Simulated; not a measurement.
# YbPd3B, PBE: a self-consistent calculation at fixed positions

Program: an electronic-structure code (development build), plane waves with its own PAW datasets. The cell is a known structure type with other elements put in, then strained and with its atoms displaced. It was generated, and needn't be a real material.

## Input

Lengths are in Å, energies in eV and positions fractional. Keys for the starting density, mixing and convergence are left out.

```yaml
crystal:
  lattice:
    - [3.936957, -0.05748, -0.005638]
    - [-0.05748, 4.069671, 0.029078]
    - [-0.005638, 0.029078, 3.970091]
  atoms:
    - { symbol: Yb, position: [0.00714, 0.004424, 0.01411] }
    - { symbol: Pd, position: [0.997172, 0.507567, 0.506806] }
    - { symbol: Pd, position: [0.491015, 0.999683, 0.514521] }
    - { symbol: Pd, position: [0.489257, 0.516383, 0.004667] }
    - { symbol: B, position: [0.513731, 0.4973, 0.481812] }
kpoints:
  mp_grid: { grid: [5, 5, 5], shift: [0.0, 0.0, 0.5] }
magnetization:
  spin_polarized: false
scf:
  occupations: { method: fermi_dirac }
  lower_state_search: "off"
hamiltonian:
  pseudopotentials: { kind: paw }
  xc: pbe
basis:
  ecutwfc: 420
```

## Result

- Free energy: -34870.1455 eV per cell, -6974.0291 eV per atom (its zero depends on the PAW datasets)
- Energy extrapolated to zero smearing: -34870.0477 eV per cell
- Valence electrons: 81
- k-points at the start of the run: 63
- Spin: not polarised

Electrons near each atom are the smooth valence density's integral over a sphere (radii in Å: Yb 1.40, Pd 1.40, B 1.15). The spheres may overlap, only waves up to 11 Å⁻¹ are summed, and the values aren't ionic charges.

| Atom | Electrons |
|---|---|
| Yb 1 | 22.42 |
| Pd 2 | 17.98 |
| Pd 3 | 17.89 |
| Pd 4 | 17.97 |
| B 5 | 3.97 |

Long-wave Fourier components of the smooth valence density, as its integral over the cell times exp(-iG·r), in electrons:

| h k l | d, Å | Re | Im |
|---|---|---|---|
| 0 1 0 | 4.068 | 3.20 | 1.58 |
| 0 0 1 | 3.970 | 3.13 | -0.46 |
| 1 0 0 | 3.936 | 3.17 | -2.15 |
| 1 -1 0 | 2.870 | 5.94 | 0.12 |
| 0 1 1 | 2.862 | 6.04 | -0.19 |
| 0 1 -1 | 2.821 | 6.06 | 0.56 |
| 1 0 -1 | 2.799 | 5.92 | 0.29 |
| 1 0 1 | 2.791 | 5.87 | -2.59 |
| 1 1 0 | 2.789 | 5.96 | -1.95 |
| 1 -1 -1 | 2.339 | 39.9 | 5.32 |
| 1 -1 1 | 2.313 | 39.6 | -0.31 |
| 1 1 1 | 2.291 | 39.1 | -3.72 |
| 1 1 -1 | 2.273 | 39.0 | 1.76 |
| 0 2 0 | 2.034 | 35.1 | -2.87 |

This state isn't known to be the ground state.
